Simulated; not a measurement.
# Zr4Au12, a composed functional: a self-consistent calculation at fixed positions

Program: an electronic-structure code (development build), plane waves with its own PAW datasets. The cell is a known structure type with other elements put in, then strained and with its atoms displaced. It was generated, and needn't be a real material.

## Input

Lengths are in Å, energies in eV and positions fractional. Keys for the starting density, mixing and convergence are left out.

```yaml
crystal:
  lattice:
    - [3.043342, 5.285578, -0.001501]
    - [-3.05976, 5.295057, -0.011169]
    - [0.015909, -0.012037, 10.047995]
  atoms:
    - { symbol: Zr, position: [0.921046, 0.104924, 0.988403] }
    - { symbol: Zr, position: [0.049651, 0.982825, 0.521729] }
    - { symbol: Zr, position: [0.369159, 0.318516, 0.247554] }
    - { symbol: Zr, position: [0.648638, 0.712788, 0.769664] }
    - { symbol: Au, position: [0.847357, 0.860251, 0.25846] }
    - { symbol: Au, position: [0.227159, 0.698106, 0.772358] }
    - { symbol: Au, position: [0.342609, 0.832757, 0.251688] }
    - { symbol: Au, position: [0.178, 0.154892, 0.766227] }
    - { symbol: Au, position: [0.78466, 0.349264, 0.300194] }
    - { symbol: Au, position: [0.679712, 0.087554, 0.742916] }
    - { symbol: Au, position: [0.549676, 0.498616, 0.005589] }
    - { symbol: Au, position: [0.501703, 0.019302, 0.492383] }
    - { symbol: Au, position: [0.960766, 0.516454, 0.006697] }
    - { symbol: Au, position: [0.554317, 0.470237, 0.497786] }
    - { symbol: Au, position: [0.484272, 0.046044, 0.992753] }
    - { symbol: Au, position: [0.025174, 0.437899, 0.476903] }
kpoints:
  mp_grid: { grid: [4, 4, 2], shift: [0.5, 0.0, 0.0] }
magnetization:
  spin_polarized: false
scf:
  occupations: { method: fermi_dirac }
  lower_state_search: "off"
hamiltonian:
  pseudopotentials: { kind: paw }
  xc: { exchange: { slater: 0.16, pbe: 0.84 }, correlation: pbe }
basis:
  ecutwfc: 420
```

## Result

- Free energy: -173706.3735 eV per cell, -10856.6483 eV per atom (its zero depends on the PAW datasets)
- Energy extrapolated to zero smearing: -173706.1645 eV per cell
- Valence electrons: 276
- k-points at the start of the run: 16
- Spin: not polarised

Electrons near each atom are the smooth valence density's integral over a sphere (radii in Å: Zr 1.40, Au 1.40). The spheres may overlap, only waves up to 11 Å⁻¹ are summed, and the values aren't ionic charges.

| Atom | Electrons |
|---|---|
| Zr 1 | 10.13 |
| Zr 2 | 9.84 |
| Zr 3 | 9.86 |
| Zr 4 | 10.11 |
| Au 5 | 17.77 |
| Au 6 | 17.89 |
| Au 7 | 17.76 |
| Au 8 | 17.94 |
| Au 9 | 18.18 |
| Au 10 | 18.01 |
| Au 11 | 18.09 |
| Au 12 | 17.85 |
| Au 13 | 17.91 |
| Au 14 | 18.03 |
| Au 15 | 17.89 |
| Au 16 | 17.93 |

Long-wave Fourier components of the smooth valence density, as its integral over the cell times exp(-iG·r), in electrons:

| h k l | d, Å | Re | Im |
|---|---|---|---|
| 0 0 1 | 10.048 | -1.43 | -1.46 |
| 0 1 0 | 5.294 | 5.58 | -11.4 |
| 1 1 0 | 5.290 | -1.62 | -11.5 |
| 1 0 0 | 5.279 | -19.7 | 12.1 |
| 0 0 2 | 5.024 | 3.09 | 23.8 |
| 0 1 -1 | 4.691 | -5.27 | -8.07 |
| 1 1 -1 | 4.686 | 1.39 | 4.83 |
| 1 0 1 | 4.677 | 14.5 | 1.37 |
| 1 1 1 | 4.676 | -8.15 | -1.89 |
| 0 1 1 | 4.676 | 0.87 | 21.0 |
| 1 0 -1 | 4.671 | -17.7 | 3.09 |
| 0 1 -2 | 3.651 | -37.3 | -18.2 |
| 1 1 -2 | 3.647 | -30.1 | -10.4 |
| 1 0 2 | 3.642 | -12.5 | 15.5 |

This state isn't known to be the ground state.
